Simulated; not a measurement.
# Be4, PBE: a self-consistent calculation at fixed positions

Program: an electronic-structure code (development build), plane waves with its own PAW datasets. The cell is disordered. It was generated, and needn't be a real material.

## Input

Lengths are in Å, energies in eV and positions fractional. Keys for the starting density, mixing and convergence are left out.

```yaml
crystal:
  lattice:
    - [3.200244, 0.462862, 0.497511]
    - [0.474022, 3.303509, 0.3951]
    - [0.171542, -0.076809, 3.676131]
  atoms:
    - { symbol: Be, position: [0.469369, 0.841055, 0.199075] }
    - { symbol: Be, position: [0.878952, 0.241267, 0.109821] }
    - { symbol: Be, position: [0.820861, 0.827421, 0.628678] }
    - { symbol: Be, position: [0.404716, 0.427086, 0.76088] }
kpoints:
  mp_grid: { grid: [6, 6, 5], shift: [0.5, 0.0, 0.0] }
magnetization:
  spin_polarized: false
scf:
  occupations: { method: fermi_dirac }
  lower_state_search: "off"
hamiltonian:
  pseudopotentials: { kind: paw }
  xc: pbe
basis:
  ecutwfc: 420
```

## Result

- Free energy: -369.0678 eV per cell, -92.2670 eV per atom (its zero depends on the PAW datasets)
- Energy extrapolated to zero smearing: -369.0488 eV per cell
- Valence electrons: 8
- k-points at the start of the run: 90
- Spin: not polarised

Electrons near each atom are the smooth valence density's integral over a sphere (radii in Å: Be 1.31). The spheres may overlap, only waves up to 11 Å⁻¹ are summed, and the values aren't ionic charges.

| Atom | Electrons |
|---|---|
| Be 1 | 2.20 |
| Be 2 | 2.16 |
| Be 3 | 2.15 |
| Be 4 | 2.13 |

Long-wave Fourier components of the smooth valence density, as its integral over the cell times exp(-iG·r), in electrons:

| h k l | d, Å | Re | Im |
|---|---|---|---|
| 0 0 1 | 3.606 | 0.42 | 0.11 |
| 0 1 0 | 3.207 | 0.14 | 0.20 |
| 1 0 0 | 3.079 | -0.46 | 0.58 |
| 1 1 0 | 2.620 | 0.08 | 0.01 |
| 1 0 1 | 2.571 | -0.01 | -0.07 |
| 0 1 1 | 2.457 | -0.07 | -0.74 |
| 0 1 -1 | 2.340 | -0.05 | -0.01 |
| 1 1 1 | 2.338 | -0.42 | -0.32 |
| 1 0 -1 | 2.164 | -0.05 | 0.01 |
| 1 -1 0 | 1.962 | 0.03 | 0.03 |
| 1 1 -1 | 1.953 | -0.05 | 0.01 |
| 0 0 2 | 1.803 | 0.09 | 0.13 |
| 1 -1 1 | 1.784 | 0.03 | -0.28 |
| 1 0 2 | 1.688 | -0.22 | -0.01 |

This state isn't known to be the ground state.
